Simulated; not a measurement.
# Sn2Zr6, PBE: a self-consistent calculation at fixed positions

Program: an electronic-structure code (development build), plane waves with its own PAW datasets. The cell matches entry 1528001 of the Crystallography Open Database, at 0.993 times its volume per atom.

## Input

Lengths are in Å, energies in eV and positions fractional. Keys for the starting density, mixing and convergence are left out.

```yaml
crystal:
  lattice:
    - [5.616294, 0.0, 0.0]
    - [0.0, 5.616294, 0.0]
    - [0.0, 0.0, 5.616294]
  atoms:
    - { symbol: Sn, position: [0.0, 0.0, 0.0] }
    - { symbol: Sn, position: [0.5, 0.5, 0.5] }
    - { symbol: Zr, position: [0.25, 0.0, 0.5] }
    - { symbol: Zr, position: [0.5, 0.75, 0.0] }
    - { symbol: Zr, position: [0.75, 0.0, 0.5] }
    - { symbol: Zr, position: [0.5, 0.25, 0.0] }
    - { symbol: Zr, position: [0.0, 0.5, 0.75] }
    - { symbol: Zr, position: [0.0, 0.5, 0.25] }
kpoints:
  mp_grid: { grid: [3, 3, 3], shift: [0.0, 0.0, 0.0] }
magnetization:
  spin_polarized: false
scf:
  occupations: { method: fermi_dirac }
  lower_state_search: "off"
hamiltonian:
  pseudopotentials: { kind: paw }
  xc: pbe
basis:
  ecutwfc: 420
```

## Result

- Free energy: -37154.3714 eV per cell, -4644.2964 eV per atom (its zero depends on the PAW datasets)
- Energy extrapolated to zero smearing: -37154.1708 eV per cell
- Valence electrons: 100
- k-points at the start of the run: 4
- Spin: not polarised

Electrons near each atom are the smooth valence density's integral over a sphere (radii in Å: Sn 1.40, Zr 1.40). The spheres may overlap, only waves up to 11 Å⁻¹ are summed, and the values aren't ionic charges.

| Atom | Electrons |
|---|---|
| Sn 1 | 12.44 |
| Sn 2 | 12.44 |
| Zr 3 | 10.12 |
| Zr 4 | 10.12 |
| Zr 5 | 10.12 |
| Zr 6 | 10.12 |
| Zr 7 | 10.12 |
| Zr 8 | 10.12 |

Long-wave Fourier components of the smooth valence density, as its integral over the cell times exp(-iG·r), in electrons:

| h k l | d, Å | Re | Im |
|---|---|---|---|
| 0 1 1 | 3.971 | 4.40 | 0.00 |
| 0 1 -1 | 3.971 | 4.40 | 0.00 |
| 1 0 1 | 3.971 | 4.40 | 0.00 |
| 1 0 -1 | 3.971 | 4.40 | 0.00 |
| 1 1 0 | 3.971 | 4.40 | 0.00 |
| 1 -1 0 | 3.971 | 4.40 | 0.00 |
| 0 0 2 | 2.808 | 26.6 | 0.00 |
| 0 2 0 | 2.808 | 26.6 | 0.00 |
| 2 0 0 | 2.808 | 26.6 | 0.00 |
| 0 1 2 | 2.512 | 18.5 | 0.00 |
| 0 1 -2 | 2.512 | 18.5 | 0.00 |
| 0 2 1 | 2.512 | -18.5 | 0.00 |
| 0 2 -1 | 2.512 | -18.5 | 0.00 |
| 1 0 2 | 2.512 | -18.5 | 0.00 |

This state isn't known to be the ground state.
